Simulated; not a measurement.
# KI, Hartree-Fock: a self-consistent calculation at fixed positions

Program: an electronic-structure code (development build), plane waves with its own PAW datasets. The cell is strained, with displaced atoms. It was generated, and needn't be a real material.

## Input

Lengths are in Å, energies in eV and positions fractional. Keys for the starting density, mixing and convergence are left out.

```yaml
crystal:
  lattice:
    - [0.132385, 3.569897, 3.330067]
    - [3.591759, 0.025682, 3.43677]
    - [3.586239, 3.671081, 0.031201]
  atoms:
    - { symbol: K, position: [0.990908, 0.991796, 0.004809] }
    - { symbol: I, position: [0.520222, 0.483592, 0.511654] }
kpoints:
  mp_grid: { grid: [3, 3, 3], shift: [0, 0, 0] }
magnetization:
  spin_polarized: false
scf:
  occupations: { method: fermi_dirac }
hamiltonian:
  pseudopotentials: { kind: paw }
  xc: hf
basis:
  ecutwfc: 420
```

## Result

The hybrid ran on the mesh above. Its free energy and density were then corrected to a 5×5×5 mesh, by adding the change that a PBE run showed between the two meshes.

- Free energy: -8975.8888 eV per cell, -4487.9444 eV per atom (its zero depends on the PAW datasets)
- Valence electrons: 26
- k-points at the start of the run: 14
- Spin: not polarised

Electrons near each atom are the smooth valence density's integral over a sphere (radii in Å: K 1.40, I 1.40). The spheres may overlap, only waves up to 11 Å⁻¹ are summed, and the values aren't ionic charges.

| Atom | Electrons |
|---|---|
| K 1 | 7.82 |
| I 2 | 15.16 |

Long-wave Fourier components of the smooth valence density, as its integral over the cell times exp(-iG·r), in electrons:

| h k l | d, Å | Re | Im |
|---|---|---|---|
| 1 1 1 | 4.107 | -6.38 | 1.73 |
| 0 1 0 | 4.073 | -6.33 | -0.98 |
| 0 0 1 | 4.054 | -6.34 | 0.74 |
| 1 0 0 | 3.905 | -6.12 | 1.92 |
| 1 0 1 | 3.605 | 17.3 | -2.18 |
| 0 1 1 | 3.519 | 17.2 | 0.46 |
| 1 1 0 | 3.365 | 16.6 | 0.33 |
| 1 1 2 | 2.565 | 12.8 | -1.26 |
| 0 1 -1 | 2.488 | 12.3 | 1.80 |
| 1 2 1 | 2.483 | 12.4 | 0.58 |
| 1 -1 0 | 2.474 | 12.2 | -1.87 |
| 2 1 1 | 2.433 | 11.9 | -1.27 |
| 1 0 -1 | 2.384 | 11.8 | -0.09 |
| 1 0 2 | 2.182 | -3.44 | 1.92 |

This state isn't known to be the ground state.
